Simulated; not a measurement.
# Sr2Br8Cu2, PBE: a self-consistent calculation at fixed positions

Program: an electronic-structure code (development build), plane waves with its own PAW datasets. The cell is a known structure type with other elements put in, then strained and with its atoms displaced. It was generated, and needn't be a real material.

## Input

Lengths are in Å, energies in eV and positions fractional. Keys for the starting density, mixing and convergence are left out.

```yaml
crystal:
  lattice:
    - [-0.071317, 7.098099, -0.011117]
    - [7.078966, -0.071317, 0.058997]
    - [3.448037, 3.523903, -6.530346]
  atoms:
    - { symbol: Sr, position: [0.24389, 0.228751, 0.508643] }
    - { symbol: Sr, position: [0.747068, 0.756299, 0.50478] }
    - { symbol: Br, position: [0.804611, 0.313421, 0.729153] }
    - { symbol: Br, position: [0.292804, 0.459895, 0.756313] }
    - { symbol: Br, position: [0.474035, 0.966517, 0.747919] }
    - { symbol: Br, position: [0.95768, 0.795495, 0.739982] }
    - { symbol: Br, position: [0.726817, 0.532123, 0.232765] }
    - { symbol: Br, position: [0.233161, 0.726327, 0.252522] }
    - { symbol: Br, position: [0.057426, 0.223657, 0.235993] }
    - { symbol: Br, position: [0.530679, 0.043165, 0.261097] }
    - { symbol: Cu, position: [0.501812, 0.008453, 0.996892] }
    - { symbol: Cu, position: [0.028662, 0.50932, 0.998441] }
kpoints:
  mp_grid: { grid: [3, 3, 3], shift: [0.5, 0.5, 0.0] }
magnetization:
  spin_polarized: false
scf:
  occupations: { method: fermi_dirac }
  lower_state_search: "off"
hamiltonian:
  pseudopotentials: { kind: paw }
  xc: pbe
basis:
  ecutwfc: 420
```

## Result

- Free energy: -42616.8819 eV per cell, -3551.4068 eV per atom (its zero depends on the PAW datasets)
- Energy extrapolated to zero smearing: -42616.7891 eV per cell
- Valence electrons: 114
- k-points at the start of the run: 14
- Spin: not polarised

Electrons near each atom are the smooth valence density's integral over a sphere (radii in Å: Sr 1.40, Br 1.40, Cu 1.40). The spheres may overlap, only waves up to 11 Å⁻¹ are summed, and the values aren't ionic charges.

| Atom | Electrons |
|---|---|
| Sr 1 | 8.02 |
| Sr 2 | 8.01 |
| Br 3 | 6.14 |
| Br 4 | 6.22 |
| Br 5 | 6.19 |
| Br 6 | 6.15 |
| Br 7 | 6.18 |
| Br 8 | 6.18 |
| Br 9 | 6.21 |
| Br 10 | 6.16 |
| Cu 11 | 18.74 |
| Cu 12 | 18.85 |

Long-wave Fourier components of the smooth valence density, as its integral over the cell times exp(-iG·r), in electrons:

| h k l | d, Å | Re | Im |
|---|---|---|---|
| 0 0 1 | 6.554 | 19.0 | 1.21 |
| 0 1 0 | 6.272 | 0.79 | -0.23 |
| 1 0 1 | 6.248 | -1.47 | -2.91 |
| 1 0 0 | 6.233 | -0.32 | -3.43 |
| 0 1 1 | 6.184 | -2.55 | -0.36 |
| 1 -1 0 | 5.062 | -30.8 | 0.53 |
| 1 1 1 | 4.962 | -31.2 | 4.32 |
| 1 -1 1 | 4.034 | -43.3 | 2.70 |
| 1 -1 -1 | 3.979 | -42.1 | 0.97 |
| 1 1 0 | 3.974 | -44.8 | 2.49 |
| 1 1 2 | 3.937 | -44.4 | 4.17 |
| 0 1 -1 | 3.746 | -1.59 | 0.16 |
| 1 0 2 | 3.725 | 1.85 | -4.29 |
| 1 0 -1 | 3.716 | 0.51 | -3.41 |

This state isn't known to be the ground state.
